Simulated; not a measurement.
# Ba2K2Se2, r2SCAN: a self-consistent calculation at fixed positions

Program: an electronic-structure code (development build), plane waves with its own PAW datasets. The cell is a known structure type with other elements put in, then strained and with its atoms displaced. It was generated, and needn't be a real material.

## Input

Lengths are in Å, energies in eV and positions fractional. Keys for the starting density, mixing and convergence are left out.

```yaml
crystal:
  lattice:
    - [4.941841, 0.007755, -0.004769]
    - [0.007755, 4.884805, -0.004137]
    - [-0.007645, -0.006631, 7.844695]
  atoms:
    - { symbol: Ba, position: [0.737527, 0.249703, 0.004098] }
    - { symbol: Ba, position: [0.279366, 0.730623, 0.982977] }
    - { symbol: K, position: [0.194339, 0.248869, 0.662498] }
    - { symbol: K, position: [0.741326, 0.748621, 0.356894] }
    - { symbol: Se, position: [0.267449, 0.240478, 0.20054] }
    - { symbol: Se, position: [0.759728, 0.815332, 0.819543] }
kpoints:
  mp_grid: { grid: [4, 4, 3], shift: [0.0, 0.0, 0.0] }
magnetization:
  spin_polarized: false
scf:
  occupations: { method: fermi_dirac }
  lower_state_search: "off"
hamiltonian:
  pseudopotentials: { kind: paw }
  xc: r2scan
basis:
  ecutwfc: 500
```

## Result

- Free energy: -25973.3280 eV per cell, -4328.8880 eV per atom (its zero depends on the PAW datasets)
- Energy extrapolated to zero smearing: -25973.2381 eV per cell
- Valence electrons: 70
- k-points at the start of the run: 26
- Spin: not polarised

Electrons near each atom are the smooth valence density's integral over a sphere (radii in Å: Ba 1.40, K 1.40, Se 1.40). The spheres may overlap, only waves up to 11 Å⁻¹ are summed, and the values aren't ionic charges.

| Atom | Electrons |
|---|---|
| Ba 1 | 7.72 |
| Ba 2 | 7.66 |
| K 3 | 7.87 |
| K 4 | 7.84 |
| Se 5 | 15.23 |
| Se 6 | 15.40 |

Long-wave Fourier components of the smooth valence density, as its integral over the cell times exp(-iG·r), in electrons:

| h k l | d, Å | Re | Im |
|---|---|---|---|
| 0 0 1 | 7.845 | 18.6 | 0.52 |
| 1 0 0 | 4.942 | -0.38 | 0.58 |
| 0 1 0 | 4.885 | 5.56 | -1.17 |
| 1 0 -1 | 4.185 | 11.1 | -3.26 |
| 1 0 1 | 4.178 | -16.0 | 4.97 |
| 0 1 -1 | 4.150 | 15.5 | -3.60 |
| 0 1 1 | 4.144 | -11.9 | 4.36 |
| 0 0 2 | 3.922 | -12.5 | 3.69 |
| 1 1 0 | 3.479 | -24.9 | 3.82 |
| 1 -1 0 | 3.469 | 25.6 | 5.20 |
| 1 1 -1 | 3.184 | 8.51 | 1.74 |
| 1 1 1 | 3.178 | 2.84 | 5.47 |
| 1 -1 -1 | 3.172 | 1.53 | 1.99 |
| 1 -1 1 | 3.172 | -12.1 | -0.33 |

This state isn't known to be the ground state.
